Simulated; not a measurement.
# Ni2F4, r2SCANh: a self-consistent calculation at fixed positions

Program: an electronic-structure code (development build), plane waves with its own PAW datasets. The cell matches entry 9009077 of the Crystallography Open Database, at 1.034 times its volume per atom.

## Input

Lengths are in Å, energies in eV and positions fractional. Keys for the starting density, mixing and convergence are left out.

```yaml
crystal:
  lattice:
    - [4.702169, 0.0, 0.0]
    - [0.0, 4.702169, 0.0]
    - [0.0, 0.0, 3.117793]
  atoms:
    - { symbol: Ni, position: [0.0, 0.0, 0.0], spin: 2.0 }
    - { symbol: Ni, position: [0.5, 0.5, 0.5], spin: -2.0 }
    - { symbol: F, position: [0.302, 0.302, 0.0] }
    - { symbol: F, position: [0.198, 0.802, 0.5] }
    - { symbol: F, position: [0.698, 0.698, 0.0] }
    - { symbol: F, position: [0.802, 0.198, 0.5] }
kpoints:
  mp_grid: { grid: [2, 2, 4], shift: [0, 0, 0] }
magnetization:
  spin_polarized: true
scf:
  occupations: { method: fermi_dirac, width: 0.0179 }
hamiltonian:
  pseudopotentials: { kind: paw }
  xc: r2scanh
basis:
  ecutwfc: 500
```

## Result

The hybrid ran on the mesh above. Its free energy and density were then corrected to a 4×4×6 mesh, by adding the change that an r2SCAN run showed between the two meshes.

- Free energy: -14929.7063 eV per cell, -2488.2844 eV per atom (its zero depends on the PAW datasets)
- Valence electrons: 64
- k-points at the start of the run: 9
- Spin: collinear
- Total spin moment of the cell: about 0.0 μB

Electrons near each atom are the smooth valence density's integral over a sphere (radii in Å: Ni 1.38, F 0.96). The spheres may overlap, only waves up to 11 Å⁻¹ are summed, and the values aren't ionic charges. The spin moments are the program's own, from other spheres that don't overlap.

| Atom | Electrons | Spin moment, μB |
|---|---|---|
| Ni 1 | 17.44 | 1.75 |
| Ni 2 | 17.44 | -1.75 |
| F 3 | 6.77 | -0.03 |
| F 4 | 6.77 | 0.03 |
| F 5 | 6.77 | -0.03 |
| F 6 | 6.77 | 0.03 |

Long-wave Fourier components of the smooth valence density, as its integral over the cell times exp(-iG·r), in electrons:

| h k l | d, Å | Re | Im |
|---|---|---|---|
| 1 1 0 | 3.325 | 30.2 | 0.00 |
| 1 -1 0 | 3.325 | 30.2 | 0.00 |
| 0 1 1 | 2.599 | 18.5 | 0.00 |
| 0 1 -1 | 2.599 | 18.5 | 0.00 |
| 1 0 1 | 2.599 | 18.5 | 0.00 |
| 1 0 -1 | 2.599 | 18.5 | 0.00 |
| 0 2 0 | 2.351 | 8.79 | 0.00 |
| 2 0 0 | 2.351 | 8.79 | 0.00 |
| 1 1 1 | 2.274 | -16.3 | 0.00 |
| 1 1 -1 | 2.274 | -16.3 | 0.00 |
| 1 -1 1 | 2.274 | 16.3 | 0.00 |
| 1 -1 -1 | 2.274 | 16.3 | 0.00 |
| 1 2 0 | 2.103 | 9.73 | 0.00 |
| 1 -2 0 | 2.103 | -9.73 | 0.00 |

This state isn't known to be the ground state.
